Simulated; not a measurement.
# K4PbPdCd2, r2SCAN: a self-consistent calculation at fixed positions

Program: an electronic-structure code (development build), plane waves with its own PAW datasets. The cell is a crystal's, with a point defect. It was generated, and needn't be a real material.

## Input

Lengths are in Å, energies in eV and positions fractional. Keys for the starting density, mixing and convergence are left out.

```yaml
crystal:
  lattice:
    - [-6.414511, -0.056997, -0.092285]
    - [0.040314, -4.025047, 5.245306]
    - [0.116233, 4.032422, 5.251097]
  atoms:
    - { symbol: K, position: [0.693514, 0.311914, 0.988959] }
    - { symbol: K, position: [0.204894, 0.040955, 0.339275] }
    - { symbol: K, position: [0.764816, 0.918664, 0.707738] }
    - { symbol: K, position: [0.25197, 0.669656, 0.914822] }
    - { symbol: Pb, position: [0.731404, 0.809762, 0.178692] }
    - { symbol: Pd, position: [0.250628, 0.201956, 0.784881] }
    - { symbol: Cd, position: [0.961773, 0.534397, 0.51151] }
    - { symbol: Cd, position: [0.543844, 0.484481, 0.452436] }
kpoints:
  mp_grid: { grid: [3, 3, 3], shift: [0.0, 0.0, 0.0] }
magnetization:
  spin_polarized: false
scf:
  occupations: { method: fermi_dirac }
  lower_state_search: "off"
hamiltonian:
  pseudopotentials: { kind: paw }
  xc: r2scan
basis:
  ecutwfc: 500
```

## Result

- Free energy: -41612.5322 eV per cell, -5201.5665 eV per atom (its zero depends on the PAW datasets)
- Energy extrapolated to zero smearing: -41612.4584 eV per cell
- Valence electrons: 108
- k-points at the start of the run: 14
- Spin: not polarised

Electrons near each atom are the smooth valence density's integral over a sphere (radii in Å: K 1.40, Pb 1.40, Pd 1.40, Cd 1.40). The spheres may overlap, only waves up to 11 Å⁻¹ are summed, and the values aren't ionic charges.

| Atom | Electrons |
|---|---|
| K 1 | 7.86 |
| K 2 | 7.83 |
| K 3 | 7.88 |
| K 4 | 7.84 |
| Pb 5 | 12.18 |
| Pd 6 | 17.10 |
| Cd 7 | 18.74 |
| Cd 8 | 18.75 |

Long-wave Fourier components of the smooth valence density, as its integral over the cell times exp(-iG·r), in electrons:

| h k l | d, Å | Re | Im |
|---|---|---|---|
| 1 0 0 | 6.412 | -1.22 | 4.66 |
| 0 0 1 | 6.393 | -18.5 | 6.40 |
| 0 1 0 | 6.387 | -19.0 | -0.93 |
| 0 1 1 | 5.247 | 41.2 | 0.94 |
| 1 0 -1 | 4.602 | -21.1 | -10.6 |
| 1 -1 0 | 4.532 | 20.5 | -14.3 |
| 1 1 0 | 4.518 | -14.7 | -2.62 |
| 1 0 1 | 4.456 | 11.3 | 0.96 |
| 1 -1 -1 | 4.120 | -1.51 | 15.9 |
| 0 1 -1 | 4.028 | 9.18 | -4.68 |
| 1 1 1 | 4.003 | -1.35 | -2.61 |
| 1 1 -1 | 3.439 | 11.1 | 16.0 |
| 1 -1 1 | 3.383 | -8.00 | 10.4 |
| 0 1 2 | 3.210 | -28.6 | -3.18 |

This state isn't known to be the ground state.
